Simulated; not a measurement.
# As2Rh2K2, r2SCAN with spin-orbit coupling: a self-consistent calculation at fixed positions

Program: an electronic-structure code (development build), plane waves with its own PAW datasets. The cell is a known structure type with other elements put in, at an estimated volume. It was generated, and needn't be a real material.

## Input

Lengths are in Å, energies in eV and positions fractional. Keys for the starting density, mixing and convergence are left out.

```yaml
crystal:
  lattice:
    - [0.0, 4.334265, 0.0]
    - [4.334265, 0.0, 0.0]
    - [2.167133, 2.167133, -7.737911]
  atoms:
    - { symbol: As, position: [0.0, 0.0, 0.0] }
    - { symbol: As, position: [0.75, 0.25, 0.5] }
    - { symbol: Rh, position: [0.16511, 0.16511, 0.66978], spin: 1, spin_axis: [0.26039, 0.26039, -0.92973] }
    - { symbol: Rh, position: [0.91511, 0.41511, 0.16978], spin: 1, spin_axis: [0.26039, 0.26039, -0.92973] }
    - { symbol: K, position: [0.5808, 0.5808, 0.8384] }
    - { symbol: K, position: [0.3308, 0.8308, 0.3384] }
kpoints:
  mp_grid: { grid: [4, 4, 3], shift: [0.0, 0.0, 0.0] }
magnetization:
  noncollinear: true
  spin_orbit: true
scf:
  occupations: { method: fermi_dirac }
hamiltonian:
  pseudopotentials: { kind: paw_fr }
  xc: r2scan
basis:
  ecutwfc: 500
```

## Result

- Free energy: -25624.7770 eV per cell, -4270.7962 eV per atom (its zero depends on the PAW datasets)
- Energy extrapolated to zero smearing: -25624.7085 eV per cell
- Valence electrons: 82
- k-points at the start of the run: 26
- Spin: spinor wavefunctions, with every site's spin moment under 0.01 μB

Electrons near each atom are the smooth valence density's integral over a sphere (radii in Å: As 1.40, Rh 1.40, K 1.40). The spheres may overlap, only waves up to 11 Å⁻¹ are summed, and the values aren't ionic charges.

| Atom | Electrons |
|---|---|
| As 1 | 14.06 |
| As 2 | 14.06 |
| Rh 3 | 16.12 |
| Rh 4 | 16.12 |
| K 5 | 7.90 |
| K 6 | 7.90 |

Long-wave Fourier components of the smooth valence density, as its integral over the cell times exp(-iG·r), in electrons:

| h k l | d, Å | Re | Im |
|---|---|---|---|
| 0 1 1 | 4.174 | 4.75 | 21.4 |
| 1 0 1 | 4.174 | 21.4 | -4.75 |
| 0 1 0 | 4.174 | 4.74 | -21.4 |
| 1 0 0 | 4.174 | 21.4 | 4.74 |
| 0 0 2 | 3.869 | 4.10 | -10.7 |
| 0 1 2 | 3.318 | -6.29 | -3.95 |
| 1 0 2 | 3.318 | 3.95 | -6.29 |
| 0 1 -1 | 3.318 | -6.29 | 3.95 |
| 1 0 -1 | 3.318 | 3.95 | 6.29 |
| 1 1 2 | 2.849 | 14.6 | 26.1 |
| 1 -1 1 | 2.849 | 14.6 | 26.1 |
| 1 -1 -1 | 2.849 | 14.6 | -26.1 |
| 1 1 0 | 2.849 | 14.6 | -26.1 |
| 0 1 3 | 2.519 | 26.8 | 6.02 |

This state isn't known to be the ground state.
